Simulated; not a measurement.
# AgNMn3, B3LYP: a self-consistent calculation at fixed positions

Program: an electronic-structure code (development build), plane waves with its own PAW datasets. The cell matches entry 1509463 of the Crystallography Open Database, at 1.015 times its volume per atom.

## Input

Lengths are in Å, energies in eV and positions fractional. Keys for the starting density, mixing and convergence are left out.

```yaml
crystal:
  lattice:
    - [4.039545, 0.0, 0.0]
    - [0.0, 4.039545, 0.0]
    - [0.0, 0.0, 4.039545]
  atoms:
    - { symbol: Ag, position: [0.0, 0.0, 0.0] }
    - { symbol: "N", position: [0.5, 0.5, 0.5] }
    - { symbol: Mn, position: [0.0, 0.5, 0.5], spin: 3.15 }
    - { symbol: Mn, position: [0.5, 0.0, 0.5], spin: 3.15 }
    - { symbol: Mn, position: [0.5, 0.5, 0.0], spin: 3.15 }
  symmetry: { detect: false, time_reversal: true }
kpoints:
  mp_grid: { grid: [3, 3, 3], shift: [0, 0, 0] }
magnetization:
  spin_polarized: true
scf:
  occupations: { method: fermi_dirac }
hamiltonian:
  pseudopotentials: { kind: paw }
  xc: b3lyp
basis:
  ecutwfc: 420
```

## Result

The hybrid ran on the mesh above. Its free energy and density were then corrected to a 5×5×5 mesh, by adding the change that a BLYP run showed between the two meshes.

- Free energy: -19703.9276 eV per cell, -3940.7855 eV per atom (its zero depends on the PAW datasets)
- Valence electrons: 69
- k-points at the start of the run: 14
- Spin: collinear
- Total spin moment of the cell: about 11.0 μB

Electrons near each atom are the smooth valence density's integral over a sphere (radii in Å: Ag 1.40, N 1.02, Mn 1.40). The spheres may overlap, only waves up to 11 Å⁻¹ are summed, and the values aren't ionic charges. The spin moments are the program's own, from other spheres that don't overlap.

| Atom | Electrons | Spin moment, μB |
|---|---|---|
| Ag 1 | 18.26 | -0.06 |
| N 2 | 5.11 | -0.10 |
| Mn 3 | 14.56 | 3.39 |
| Mn 4 | 14.55 | 3.42 |
| Mn 5 | 14.56 | 3.39 |

Long-wave Fourier components of the smooth valence density, as its integral over the cell times exp(-iG·r), in electrons:

| h k l | d, Å | Re | Im |
|---|---|---|---|
| 0 0 1 | 4.040 | -0.98 | 0.00 |
| 0 1 0 | 4.040 | -1.01 | 0.00 |
| 1 0 0 | 4.040 | -0.98 | 0.00 |
| 0 1 1 | 2.856 | 5.38 | 0.00 |
| 0 1 -1 | 2.856 | 5.38 | 0.00 |
| 1 0 1 | 2.856 | 5.37 | 0.00 |
| 1 0 -1 | 2.856 | 5.37 | 0.00 |
| 1 1 0 | 2.856 | 5.37 | 0.00 |
| 1 -1 0 | 2.856 | 5.37 | 0.00 |
| 1 1 1 | 2.332 | 33.4 | 0.00 |
| 1 1 -1 | 2.332 | 33.4 | 0.00 |
| 1 -1 1 | 2.332 | 33.4 | 0.00 |
| 1 -1 -1 | 2.332 | 33.4 | 0.00 |
| 0 0 2 | 2.020 | 33.4 | 0.00 |

This state isn't known to be the ground state.
